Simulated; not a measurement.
# K2La2Ti2O8, r2SCAN: a self-consistent calculation at fixed positions

Program: an electronic-structure code (development build), plane waves with its own PAW datasets. The cell is strained, with displaced atoms. It was generated, and needn't be a real material.

## Input

Lengths are in Å, energies in eV and positions fractional. Keys for the starting density, mixing and convergence are left out.

```yaml
crystal:
  lattice:
    - [3.817518, -0.048992, -0.027118]
    - [-0.048992, 3.91789, 0.015559]
    - [-0.095085, 0.054554, 13.184988]
  atoms:
    - { symbol: K, position: [0.249443, 0.255336, 0.594341] }
    - { symbol: K, position: [0.738585, 0.750188, 0.403729] }
    - { symbol: La, position: [0.240021, 0.247994, 0.893369] }
    - { symbol: La, position: [0.747049, 0.745688, 0.108455] }
    - { symbol: Ti, position: [0.748563, 0.749497, 0.740743] }
    - { symbol: Ti, position: [0.240449, 0.250531, 0.258761] }
    - { symbol: O, position: [0.739316, 0.241115, 0.774837] }
    - { symbol: O, position: [0.249614, 0.746791, 0.772622] }
    - { symbol: O, position: [0.25167, 0.758995, 0.226892] }
    - { symbol: O, position: [0.759896, 0.240582, 0.229486] }
    - { symbol: O, position: [0.241774, 0.251224, 0.390986] }
    - { symbol: O, position: [0.74604, 0.758308, 0.608863] }
    - { symbol: O, position: [0.244116, 0.24574, 0.066227] }
    - { symbol: O, position: [0.744893, 0.751194, 0.930092] }
kpoints:
  mp_grid: { grid: [5, 5, 2], shift: [0.5, 0.0, 0.0] }
magnetization:
  spin_polarized: false
scf:
  occupations: { method: fermi_dirac }
  lower_state_search: "off"
hamiltonian:
  pseudopotentials: { kind: paw }
  xc: r2scan
basis:
  ecutwfc: 500
```

## Result

- Free energy: -25196.3926 eV per cell, -1799.7423 eV per atom (its zero depends on the PAW datasets)
- Energy extrapolated to zero smearing: -25196.3926 eV per cell
- Valence electrons: 112
- k-points at the start of the run: 26
- Spin: not polarised

Electrons near each atom are the smooth valence density's integral over a sphere (radii in Å: K 1.40, La 1.40, Ti 1.40, O 0.95). The spheres may overlap, only waves up to 11 Å⁻¹ are summed, and the values aren't ionic charges.

| Atom | Electrons |
|---|---|
| K 1 | 7.89 |
| K 2 | 7.90 |
| La 3 | 8.25 |
| La 4 | 8.22 |
| Ti 5 | 12.11 |
| Ti 6 | 12.17 |
| O 7 | 5.78 |
| O 8 | 5.80 |
| O 9 | 5.79 |
| O 10 | 5.81 |
| O 11 | 5.73 |
| O 12 | 5.73 |
| O 13 | 5.67 |
| O 14 | 5.66 |

Long-wave Fourier components of the smooth valence density, as its integral over the cell times exp(-iG·r), in electrons:

| h k l | d, Å | Re | Im |
|---|---|---|---|
| 0 0 1 | 13.184 | 5.52 | -0.06 |
| 0 0 2 | 6.592 | -23.6 | 0.43 |
| 0 0 3 | 4.395 | -0.50 | 0.46 |
| 0 1 0 | 3.917 | 0.87 | 0.00 |
| 1 0 0 | 3.816 | 0.38 | -0.02 |
| 0 1 1 | 3.763 | -13.5 | -0.29 |
| 0 1 -1 | 3.747 | 13.8 | 0.16 |
| 1 0 -1 | 3.680 | 14.0 | 0.95 |
| 1 0 1 | 3.652 | -13.1 | -1.11 |
| 0 1 2 | 3.379 | 2.72 | -0.47 |
| 0 1 -2 | 3.356 | -3.84 | -0.30 |
| 1 0 -2 | 3.323 | -2.99 | -0.37 |
| 0 0 4 | 3.296 | 4.23 | -0.37 |
| 1 0 2 | 3.283 | 2.13 | -0.38 |

This state isn't known to be the ground state.
